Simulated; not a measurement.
# Tl2CdGeSe4, revPBE0: a self-consistent calculation at fixed positions

Program: an electronic-structure code (development build), plane waves with its own PAW datasets. The cell is a known structure type with other elements put in, at an estimated volume. It was generated, and needn't be a real material.

## Input

Lengths are in Å, energies in eV and positions fractional. Keys for the starting density, mixing and convergence are left out.

```yaml
crystal:
  lattice:
    - [-3.971794, 3.971794, 3.353459]
    - [3.971794, -3.971794, 3.353459]
    - [3.971794, 3.971794, -3.353459]
  atoms:
    - { symbol: Tl, position: [0.5, 0.0, 0.5] }
    - { symbol: Tl, position: [0.0, 0.5, 0.5] }
    - { symbol: Cd, position: [0.5, 0.5, 0.0] }
    - { symbol: Ge, position: [0.0, 0.0, 0.0] }
    - { symbol: Se, position: [0.94972, 0.94972, 0.34988] }
    - { symbol: Se, position: [0.05028, 0.40016, 0.0] }
    - { symbol: Se, position: [0.59984, 0.59984, 0.65012] }
    - { symbol: Se, position: [0.40016, 0.05028, 0.0] }
kpoints:
  mp_grid: { grid: [2, 2, 2], shift: [0, 0, 0] }
magnetization:
  spin_polarized: false
scf:
  occupations: { method: fermi_dirac, width: 0.1013 }
hamiltonian:
  pseudopotentials: { kind: paw }
  xc: revpbe0
basis:
  ecutwfc: 420
```

## Result

The hybrid ran on the mesh above. Its free energy and density were then corrected to a 4×4×3 mesh, by adding the change that a revPBE run showed between the two meshes.

- Free energy: -57364.5041 eV per cell, -7170.5630 eV per atom (its zero depends on the PAW datasets)
- Valence electrons: 124
- k-points at the start of the run: 4
- Spin: not polarised

Electrons near each atom are the smooth valence density's integral over a sphere (radii in Å: Tl 1.40, Cd 1.40, Ge 1.40, Se 1.40). The spheres may overlap, only waves up to 11 Å⁻¹ are summed, and the values aren't ionic charges.

| Atom | Electrons |
|---|---|
| Tl 1 | 11.14 |
| Tl 2 | 11.14 |
| Cd 3 | 18.68 |
| Ge 4 | 12.83 |
| Se 5 | 14.98 |
| Se 6 | 14.98 |
| Se 7 | 14.99 |
| Se 8 | 14.98 |

Long-wave Fourier components of the smooth valence density, as its integral over the cell times exp(-iG·r), in electrons:

| h k l | d, Å | Re | Im |
|---|---|---|---|
| 0 0 1 | 5.617 | 20.3 | 0.00 |
| 1 -1 0 | 5.617 | 20.3 | 0.00 |
| 1 0 0 | 5.125 | -1.31 | 0.00 |
| 0 1 0 | 5.125 | -1.31 | 0.00 |
| 0 1 -1 | 5.125 | -1.31 | 0.00 |
| 1 0 -1 | 5.125 | -1.31 | 0.00 |
| 1 -1 1 | 3.972 | 14.5 | 0.00 |
| 1 -1 -1 | 3.972 | 14.5 | 0.00 |
| 1 1 -1 | 3.353 | -4.61 | 0.00 |
| 0 1 1 | 3.139 | -5.92 | -32.0 |
| 0 1 -2 | 3.139 | -5.92 | -32.0 |
| 1 0 1 | 3.139 | -5.92 | -32.0 |
| 1 0 -2 | 3.139 | -5.92 | -32.0 |
| 1 -2 1 | 3.139 | -5.92 | -32.0 |

This state isn't known to be the ground state.
